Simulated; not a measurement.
# SmB6, BLYP: a self-consistent calculation at fixed positions

Program: an electronic-structure code (development build), plane waves with its own PAW datasets. The cell matches entry 2104762 of the Crystallography Open Database, at 1.020 times its volume per atom.

## Input

Lengths are in Å, energies in eV and positions fractional. Keys for the starting density, mixing and convergence are left out.

```yaml
crystal:
  lattice:
    - [4.16058151, 0.0, 0.0]
    - [0.0, 4.16058151, 0.0]
    - [0.0, 0.0, 4.16058151]
  atoms:
    - { symbol: Sm, position: [0.5, 0.5, 0.5] }
    - { symbol: B, position: [0.0, 0.0, 0.2994] }
    - { symbol: B, position: [0.0, 0.0, 0.7006] }
    - { symbol: B, position: [0.2994, 0.0, 0.0] }
    - { symbol: B, position: [0.7006, 0.0, 0.0] }
    - { symbol: B, position: [0.0, 0.2994, 0.0] }
    - { symbol: B, position: [0.0, 0.7006, 0.0] }
kpoints:
  mp_grid: { grid: [4, 4, 4], shift: [0.5, 0.5, 0.5] }
magnetization:
  spin_polarized: false
scf:
  occupations: { method: fermi_dirac }
  lower_state_search: "off"
hamiltonian:
  pseudopotentials: { kind: paw }
  xc: blyp
basis:
  ecutwfc: 420
```

## Result

- Free energy: -9202.2188 eV per cell, -1314.6027 eV per atom (its zero depends on the PAW datasets)
- Energy extrapolated to zero smearing: -9201.9297 eV per cell
- Valence electrons: 34
- k-points at the start of the run: 4
- Spin: not polarised

Electrons near each atom are the smooth valence density's integral over a sphere (radii in Å: Sm 1.40, B 1.15). The spheres may overlap, only waves up to 11 Å⁻¹ are summed, and the values aren't ionic charges.

| Atom | Electrons |
|---|---|
| Sm 1 | 13.65 |
| B 2 | 3.58 |
| B 3 | 3.58 |
| B 4 | 3.58 |
| B 5 | 3.58 |
| B 6 | 3.58 |
| B 7 | 3.58 |

Long-wave Fourier components of the smooth valence density, as its integral over the cell times exp(-iG·r), in electrons:

| h k l | d, Å | Re | Im |
|---|---|---|---|
| 0 0 1 | 4.161 | -4.19 | 0.00 |
| 0 1 0 | 4.161 | -4.19 | 0.00 |
| 1 0 0 | 4.161 | -4.19 | 0.00 |
| 0 1 1 | 2.942 | 9.58 | 0.00 |
| 0 1 -1 | 2.942 | 9.58 | 0.00 |
| 1 0 1 | 2.942 | 9.58 | 0.00 |
| 1 0 -1 | 2.942 | 9.58 | 0.00 |
| 1 1 0 | 2.942 | 9.58 | 0.00 |
| 1 -1 0 | 2.942 | 9.58 | 0.00 |
| 1 1 1 | 2.402 | -8.68 | 0.00 |
| 1 1 -1 | 2.402 | -8.68 | 0.00 |
| 1 -1 1 | 2.402 | -8.68 | 0.00 |
| 1 -1 -1 | 2.402 | -8.68 | 0.00 |
| 0 0 2 | 2.080 | 7.03 | 0.00 |

A later search on this cell and these settings reached a state 4.7 meV per atom lower, so the state above isn't the ground state.
